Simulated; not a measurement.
# Ba2Y2Ag2Te6, r2SCAN: a self-consistent calculation at fixed positions

Program: an electronic-structure code (development build), plane waves with its own PAW datasets. The cell is strained, with displaced atoms. It was generated, and needn't be a real material.

## Input

Lengths are in Å, energies in eV and positions fractional. Keys for the starting density, mixing and convergence are left out.

```yaml
crystal:
  lattice:
    - [4.413305, -0.014101, -0.006082]
    - [2.230046, -7.758852, 0.012891]
    - [0.015399, 0.024315, -11.074314]
  atoms:
    - { symbol: Ba, position: [0.754366, 0.478204, 0.7357] }
    - { symbol: Ba, position: [0.224135, 0.508026, 0.25252] }
    - { symbol: "Y", position: [0.019294, 0.982235, 0.998252] }
    - { symbol: "Y", position: [0.974355, 0.006483, 0.498914] }
    - { symbol: Ag, position: [0.464099, 0.063114, 0.753571] }
    - { symbol: Ag, position: [0.533129, 0.942578, 0.26098] }
    - { symbol: Te, position: [0.353248, 0.283901, 0.947933] }
    - { symbol: Te, position: [0.640476, 0.707362, 0.447575] }
    - { symbol: Te, position: [0.626741, 0.73256, 0.046666] }
    - { symbol: Te, position: [0.36204, 0.269178, 0.559033] }
    - { symbol: Te, position: [0.079698, 0.823384, 0.756675] }
    - { symbol: Te, position: [0.910053, 0.153311, 0.256202] }
kpoints:
  mp_grid: { grid: [4, 3, 2], shift: [0.0, 0.0, 0.0] }
magnetization:
  spin_polarized: false
scf:
  occupations: { method: fermi_dirac }
  lower_state_search: "off"
hamiltonian:
  pseudopotentials: { kind: paw }
  xc: r2scan
basis:
  ecutwfc: 500
```

## Result

- Free energy: -76842.5021 eV per cell, -6403.5418 eV per atom (its zero depends on the PAW datasets)
- Energy extrapolated to zero smearing: -76842.5007 eV per cell
- Valence electrons: 176
- k-points at the start of the run: 14
- Spin: not polarised

Electrons near each atom are the smooth valence density's integral over a sphere (radii in Å: Ba 1.40, Y 1.40, Ag 1.40, Te 1.40). The spheres may overlap, only waves up to 11 Å⁻¹ are summed, and the values aren't ionic charges.

| Atom | Electrons |
|---|---|
| Ba 1 | 7.35 |
| Ba 2 | 7.33 |
| Y 3 | 8.77 |
| Y 4 | 8.74 |
| Ag 5 | 18.12 |
| Ag 6 | 18.13 |
| Te 7 | 14.20 |
| Te 8 | 14.23 |
| Te 9 | 14.26 |
| Te 10 | 14.30 |
| Te 11 | 14.27 |
| Te 12 | 14.31 |

Long-wave Fourier components of the smooth valence density, as its integral over the cell times exp(-iG·r), in electrons:

| h k l | d, Å | Re | Im |
|---|---|---|---|
| 0 0 1 | 11.074 | -1.32 | 1.16 |
| 0 1 0 | 7.752 | 40.1 | 0.31 |
| 0 1 -1 | 6.363 | -7.13 | 4.11 |
| 0 1 1 | 6.338 | 8.61 | 0.57 |
| 0 0 2 | 5.537 | -14.3 | 4.45 |
| 0 1 -2 | 4.515 | -20.0 | -1.26 |
| 0 1 2 | 4.497 | -24.4 | 4.61 |
| 1 1 0 | 4.252 | -25.7 | 2.11 |
| 1 0 0 | 4.238 | -25.2 | -0.09 |
| 1 1 1 | 3.971 | -17.3 | -0.06 |
| 1 1 -1 | 3.967 | 17.6 | 1.93 |
| 1 0 1 | 3.963 | 19.9 | -4.62 |
| 1 0 -1 | 3.953 | -19.3 | -3.63 |
| 0 2 0 | 3.876 | -9.45 | -1.46 |

This state isn't known to be the ground state.
